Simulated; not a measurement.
# Cu2Se2, PBEsol +U: a self-consistent calculation at fixed positions

Program: an electronic-structure code (development build), plane waves with its own PAW datasets. The cell is a known structure type with other elements put in, at an estimated volume. It was generated, and needn't be a real material.

## Input

Lengths are in Å, energies in eV and positions fractional. Keys for the starting density, mixing and convergence are left out.

```yaml
crystal:
  lattice:
    - [5.18177055, 2.59088528, 2.59088528]
    - [2.59088528, 5.18177055, 2.59088528]
    - [2.59088528, 2.59088528, 5.18177055]
  atoms:
    - { symbol: Cu, position: [0.0, 0.0, 0.0], spin: 1.0 }
    - { symbol: Cu, position: [0.5, 0.5, 0.5], spin: 1.0 }
    - { symbol: Se, position: [0.25, 0.25, 0.25] }
    - { symbol: Se, position: [0.75, 0.75, 0.75] }
kpoints:
  mp_grid: { grid: [6, 6, 6], shift: [0.5, 0.5, 0.5] }
magnetization:
  spin_polarized: true
scf:
  occupations: { method: fermi_dirac, width: 0.0441 }
hamiltonian:
  pseudopotentials: { kind: paw }
  xc: pbesol
  hubbard:
    projectors: all-electron-ortho-atomic
    sites: [{ species: Cu, l: d, u_eff: 2.52 }]
basis:
  ecutwfc: 420
```

## Result

- Free energy: -24025.4453 eV per cell, -6006.3613 eV per atom (its zero depends on the PAW datasets)
- Energy extrapolated to zero smearing: -24025.4370 eV per cell
- Valence electrons: 70
- k-points at the start of the run: 28
- Spin: collinear, with every site's spin moment under 0.01 μB

Electrons near each atom are the smooth valence density's integral over a sphere (radii in Å: Cu 1.40, Se 1.40). The spheres may overlap, only waves up to 11 Å⁻¹ are summed, and the values aren't ionic charges.

| Atom | Electrons |
|---|---|
| Cu 1 | 18.43 |
| Cu 2 | 18.43 |
| Se 3 | 15.00 |
| Se 4 | 15.00 |

Long-wave Fourier components of the smooth valence density, as the integral over the cell of the density times exp(-iG·r), in electrons:

| h k l | d, Å | Re | Im |
|---|---|---|---|
| 2 2 2 | 2.992 | 7.39 | 0.00 |
| 1 1 0 | 2.992 | 7.43 | 0.00 |
| 0 1 1 | 2.992 | 7.43 | 0.00 |
| 1 0 1 | 2.992 | 7.43 | 0.00 |
| 2 1 1 | 2.591 | 46.5 | 0.00 |
| 1 2 1 | 2.591 | 46.5 | 0.00 |
| 1 1 2 | 2.591 | 46.5 | 0.00 |
| 3 3 2 | 1.832 | 35.4 | 0.00 |
| 3 2 3 | 1.832 | 35.4 | 0.00 |
| 2 3 3 | 1.832 | 35.4 | 0.00 |
| 1 0 -1 | 1.832 | 35.4 | 0.00 |
| 1 -1 0 | 1.832 | 35.4 | 0.00 |
| 0 1 -1 | 1.832 | 35.4 | 0.00 |
| 4 3 3 | 1.562 | 6.25 | 0.00 |

This state isn't known to be the ground state.
